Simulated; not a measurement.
# H2Al2Sr, PBE: a self-consistent calculation at fixed positions

Program: an electronic-structure code (development build), plane waves with its own PAW datasets. The cell matches entry 1521079 of the Crystallography Open Database, at 0.985 times its volume per atom.

## Input

Lengths are in Å, energies in eV and positions fractional. Keys for the starting density, mixing and convergence are left out.

```yaml
crystal:
  lattice:
    - [2.251569, 3.899828, 0.0]
    - [-2.251569, 3.899828, 0.0]
    - [0.0, 0.0, 4.698278]
  atoms:
    - { symbol: H, position: [0.3333, 0.3334, 0.0976] }
    - { symbol: H, position: [0.6667, 0.6666, 0.9024] }
    - { symbol: Al, position: [0.3333, 0.3334, 0.4589] }
    - { symbol: Al, position: [0.6667, 0.6666, 0.5411] }
    - { symbol: Sr, position: [0.0, 0.0, 0.0] }
kpoints:
  mp_grid: { grid: [5, 5, 4], shift: [0.0, 0.0, 0.5] }
magnetization:
  spin_polarized: false
scf:
  occupations: { method: gaussian, width: 0.0236 }
  lower_state_search: "off"
hamiltonian:
  pseudopotentials: { kind: paw }
  xc: pbe
basis:
  ecutwfc: 420
```

## Result

- Free energy: -4652.4434 eV per cell, -930.4887 eV per atom (its zero depends on the PAW datasets)
- Energy extrapolated to zero smearing: -4652.4430 eV per cell
- Valence electrons: 18
- k-points at the start of the run: 30
- Spin: not polarised

Electrons near each atom are the smooth valence density's integral over a sphere (radii in Å: H 0.66, Al 1.40, Sr 1.40). The spheres may overlap, only waves up to 11 Å⁻¹ are summed, and the values aren't ionic charges.

| Atom | Electrons |
|---|---|
| H 1 | 0.67 |
| H 2 | 0.67 |
| Al 3 | 2.22 |
| Al 4 | 2.22 |
| Sr 5 | 8.02 |

Long-wave Fourier components of the smooth valence density, as its integral over the cell times exp(-iG·r), in electrons:

| h k l | d, Å | Re | Im |
|---|---|---|---|
| 0 0 1 | 4.698 | 5.17 | 0.00 |
| 0 1 0 | 3.900 | 4.00 | 0.00 |
| 1 0 0 | 3.900 | 4.01 | 0.00 |
| 1 1 0 | 3.900 | 4.01 | 0.00 |
| 0 1 1 | 3.001 | 3.52 | 0.00 |
| 0 1 -1 | 3.001 | 5.48 | 0.00 |
| 1 0 1 | 3.001 | 3.52 | 0.00 |
| 1 0 -1 | 3.001 | 5.48 | 0.00 |
| 1 1 1 | 3.001 | 5.48 | 0.00 |
| 1 1 -1 | 3.001 | 3.52 | 0.00 |
| 0 0 2 | 2.349 | 3.86 | 0.00 |
| 1 2 0 | 2.252 | 3.98 | 0.00 |
| 1 -1 0 | 2.252 | 3.98 | 0.00 |
| 2 1 0 | 2.252 | 3.98 | 0.00 |

This state isn't known to be the ground state.
